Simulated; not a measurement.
# Si5Ag4Li6Ge, PBE: a self-consistent calculation at fixed positions

Program: an electronic-structure code (development build), plane waves with its own PAW datasets. The cell is a crystal's, with a point defect. It was generated, and needn't be a real material.

## Input

Lengths are in Å, energies in eV and positions fractional. Keys for the starting density, mixing and convergence are left out.

```yaml
crystal:
  lattice:
    - [5.723782, 0.041901, -0.05533]
    - [0.041901, 6.044821, 0.008114]
    - [-0.056326, 0.00826, 6.079163]
  atoms:
    - { symbol: Si, position: [0.22364, 0.235526, 0.263182] }
    - { symbol: Si, position: [0.257419, 0.245272, 0.750338] }
    - { symbol: Si, position: [0.757549, 0.770388, 0.746939] }
    - { symbol: Si, position: [0.750058, 0.760239, 0.252024] }
    - { symbol: Ag, position: [0.014472, 0.998276, 0.004054] }
    - { symbol: Ag, position: [0.4895, 0.017163, 0.491688] }
    - { symbol: Ag, position: [0.500338, 0.51352, 0.010223] }
    - { symbol: Ag, position: [0.987536, 0.493597, 0.499458] }
    - { symbol: Li, position: [0.997218, 0.012217, 0.496933] }
    - { symbol: Li, position: [0.514813, 0.982644, 0.992556] }
    - { symbol: Li, position: [0.511192, 0.502349, 0.502416] }
    - { symbol: Li, position: [0.992411, 0.494431, 0.004866] }
    - { symbol: Ge, position: [0.24308, 0.739219, 0.252347] }
    - { symbol: Si, position: [0.749084, 0.2397, 0.739786] }
    - { symbol: Li, position: [0.737963, 0.261487, 0.253502] }
    - { symbol: Li, position: [0.254324, 0.743139, 0.74537] }
kpoints:
  mp_grid: { grid: [3, 3, 3], shift: [0.5, 0.5, 0.5] }
magnetization:
  spin_polarized: false
scf:
  occupations: { method: fermi_dirac }
  lower_state_search: "off"
hamiltonian:
  pseudopotentials: { kind: paw }
  xc: pbe
basis:
  ecutwfc: 420
```

## Result

- Free energy: -39062.7999 eV per cell, -2441.4250 eV per atom (its zero depends on the PAW datasets)
- Energy extrapolated to zero smearing: -39062.6844 eV per cell
- Valence electrons: 128
- k-points at the start of the run: 14
- Spin: not polarised

Electrons near each atom are the smooth valence density's integral over a sphere (radii in Å: Si 1.40, Ag 1.40, Li 1.40, Ge 1.40). The spheres may overlap, only waves up to 11 Å⁻¹ are summed, and the values aren't ionic charges.

| Atom | Electrons |
|---|---|
| Si 1 | 3.53 |
| Si 2 | 3.43 |
| Si 3 | 3.41 |
| Si 4 | 3.43 |
| Ag 5 | 18.49 |
| Ag 6 | 18.53 |
| Ag 7 | 18.36 |
| Ag 8 | 18.46 |
| Li 9 | 3.33 |
| Li 10 | 3.21 |
| Li 11 | 3.16 |
| Li 12 | 3.14 |
| Ge 13 | 13.19 |
| Si 14 | 3.43 |
| Li 15 | 3.12 |
| Li 16 | 3.05 |

Long-wave Fourier components of the smooth valence density, as its integral over the cell times exp(-iG·r), in electrons:

| h k l | d, Å | Re | Im |
|---|---|---|---|
| 0 0 1 | 6.078 | -0.85 | -12.1 |
| 0 1 0 | 6.044 | -0.09 | 8.71 |
| 1 0 0 | 5.723 | 0.65 | -10.2 |
| 0 1 1 | 4.292 | 9.08 | 5.04 |
| 0 1 -1 | 4.280 | -8.80 | 3.18 |
| 1 0 -1 | 4.207 | 8.89 | -1.60 |
| 1 1 0 | 4.186 | 9.58 | -2.81 |
| 1 0 1 | 4.128 | -9.03 | -0.93 |
| 1 -1 0 | 4.126 | -9.36 | -2.42 |
| 1 1 -1 | 3.466 | 46.4 | 8.25 |
| 1 -1 -1 | 3.439 | 47.0 | -5.41 |
| 1 1 1 | 3.428 | 46.8 | -10.5 |
| 1 -1 1 | 3.389 | 46.3 | 11.3 |
| 0 0 2 | 3.039 | 39.1 | -0.47 |

This state isn't known to be the ground state.
